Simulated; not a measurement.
# B2N2, PBE: a self-consistent calculation at fixed positions

Program: an electronic-structure code (development build), plane waves with its own PAW datasets. The cell is strained, with displaced atoms. It was generated, and needn't be a real material.

## Input

Lengths are in Å, energies in eV and positions fractional. Keys for the starting density, mixing and convergence are left out.

```yaml
crystal:
  lattice:
    - [1.244671, 2.150238, 0.021307]
    - [-2.537722, 0.027926, 0.007243]
    - [-0.019269, 0.076576, 6.717407]
  atoms:
    - { symbol: B, position: [0.66757, 0.334512, 0.246707] }
    - { symbol: B, position: [0.324224, 0.656812, 0.749805] }
    - { symbol: "N", position: [0.679766, 0.343808, 0.753418] }
    - { symbol: "N", position: [0.347193, 0.662974, 0.250595] }
kpoints:
  mp_grid: { grid: [8, 8, 3], shift: [0.0, 0.0, 0.0] }
magnetization:
  spin_polarized: false
scf:
  occupations: { method: fermi_dirac }
  lower_state_search: "off"
hamiltonian:
  pseudopotentials: { kind: paw }
  xc: pbe
basis:
  ecutwfc: 420
```

## Result

- Free energy: -1084.6688 eV per cell, -271.1672 eV per atom (its zero depends on the PAW datasets)
- Energy extrapolated to zero smearing: -1084.6688 eV per cell
- Valence electrons: 16
- k-points at the start of the run: 98
- Spin: not polarised

Electrons near each atom are the smooth valence density's integral over a sphere (radii in Å: B 1.15, N 1.02). The spheres may overlap, only waves up to 11 Å⁻¹ are summed, and the values aren't ionic charges.

| Atom | Electrons |
|---|---|
| B 1 | 4.43 |
| B 2 | 4.45 |
| N 3 | 5.51 |
| N 4 | 5.50 |

Long-wave Fourier components of the smooth valence density, as its integral over the cell times exp(-iG·r), in electrons:

| h k l | d, Å | Re | Im |
|---|---|---|---|
| 0 0 1 | 6.716 | 0.13 | 0.00 |
| 0 0 2 | 3.358 | -10.5 | 0.13 |
| 0 0 3 | 2.239 | -0.18 | 0.00 |
| 0 1 0 | 2.210 | -3.50 | 0.04 |
| 1 -1 0 | 2.168 | -2.88 | 0.15 |
| 1 0 0 | 2.163 | -3.05 | 0.21 |
| 0 1 1 | 2.110 | 2.97 | -0.17 |
| 0 1 -1 | 2.089 | -2.99 | 0.06 |
| 1 0 1 | 2.073 | -3.02 | 0.44 |
| 1 -1 1 | 2.067 | 3.09 | -0.33 |
| 1 -1 -1 | 2.059 | -3.12 | 0.22 |
| 1 0 -1 | 2.046 | 2.92 | -0.32 |
| 0 1 2 | 1.860 | 2.57 | -0.08 |
| 1 0 2 | 1.838 | 2.17 | -0.19 |

This state isn't known to be the ground state.
